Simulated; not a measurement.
# Sm2Cs2Se6Zn2, PBE: a self-consistent calculation at fixed positions

Program: an electronic-structure code (development build), plane waves with its own PAW datasets. The cell is disordered. It was generated, and needn't be a real material.

## Input

Lengths are in Å, energies in eV and positions fractional. Keys for the starting density, mixing and convergence are left out.

```yaml
crystal:
  lattice:
    - [7.410871, 0.096197, -1.093455]
    - [-0.698842, 6.656911, 0.085809]
    - [-0.047291, 0.484389, 8.482655]
  atoms:
    - { symbol: Sm, position: [0.461607, 0.60861, 0.321781] }
    - { symbol: Sm, position: [0.312036, 0.822034, 0.697497] }
    - { symbol: Cs, position: [0.216828, 0.240209, 0.98557] }
    - { symbol: Cs, position: [0.915803, 0.98306, 0.349995] }
    - { symbol: Se, position: [0.796912, 0.416288, 0.82309] }
    - { symbol: Se, position: [0.393341, 0.066972, 0.370267] }
    - { symbol: Se, position: [0.391484, 0.367774, 0.640391] }
    - { symbol: Se, position: [0.880875, 0.475601, 0.520531] }
    - { symbol: Se, position: [0.019405, 0.515389, 0.23971] }
    - { symbol: Se, position: [0.991805, 0.760715, 0.918859] }
    - { symbol: Zn, position: [0.658398, 0.123478, 0.626334] }
    - { symbol: Zn, position: [0.587422, 0.61704, 0.978589] }
kpoints:
  mp_grid: { grid: [3, 3, 2], shift: [0.0, 0.5, 0.5] }
magnetization:
  spin_polarized: false
scf:
  occupations: { method: fermi_dirac }
  lower_state_search: "off"
hamiltonian:
  pseudopotentials: { kind: paw }
  xc: pbe
basis:
  ecutwfc: 420
```

## Result

- Free energy: -67280.0036 eV per cell, -5606.6670 eV per atom (its zero depends on the PAW datasets)
- Energy extrapolated to zero smearing: -67279.0649 eV per cell
- Valence electrons: 170
- k-points at the start of the run: 9
- Spin: not polarised

Electrons near each atom are the smooth valence density's integral over a sphere (radii in Å: Sm 1.40, Cs 1.40, Se 1.40, Zn 1.40). The spheres may overlap, only waves up to 11 Å⁻¹ are summed, and the values aren't ionic charges.

| Atom | Electrons |
|---|---|
| Sm 1 | 13.57 |
| Sm 2 | 13.59 |
| Cs 3 | 6.70 |
| Cs 4 | 6.69 |
| Se 5 | 14.83 |
| Se 6 | 14.92 |
| Se 7 | 14.91 |
| Se 8 | 14.80 |
| Se 9 | 14.84 |
| Se 10 | 14.80 |
| Zn 11 | 11.00 |
| Zn 12 | 10.97 |

Long-wave Fourier components of the smooth valence density, as the integral over the cell of the density times exp(-iG·r), in electrons:

| h k l | d, Å | Re | Im |
|---|---|---|---|
| 0 0 1 | 8.386 | -18.7 | 13.2 |
| 1 0 0 | 7.381 | -4.93 | 0.10 |
| 0 1 0 | 6.655 | -35.0 | 3.88 |
| 1 0 -1 | 5.988 | 30.5 | 10.8 |
| 0 1 1 | 5.364 | -1.41 | 19.0 |
| 1 0 1 | 5.181 | 8.70 | -0.17 |
| 1 -1 0 | 5.160 | -20.1 | -28.3 |
| 0 1 -1 | 5.074 | -14.6 | 21.9 |
| 1 1 0 | 4.750 | -7.99 | -8.96 |
| 1 -1 -1 | 4.712 | 5.10 | 5.08 |
| 1 1 -1 | 4.230 | 7.44 | -24.6 |
| 0 0 2 | 4.193 | -7.84 | 16.9 |
| 1 -1 1 | 4.134 | 38.5 | -9.27 |
| 1 1 1 | 4.043 | 1.67 | 15.8 |

This state isn't known to be the ground state. Spin polarisation was switched off, and a magnetic state may lie much lower.
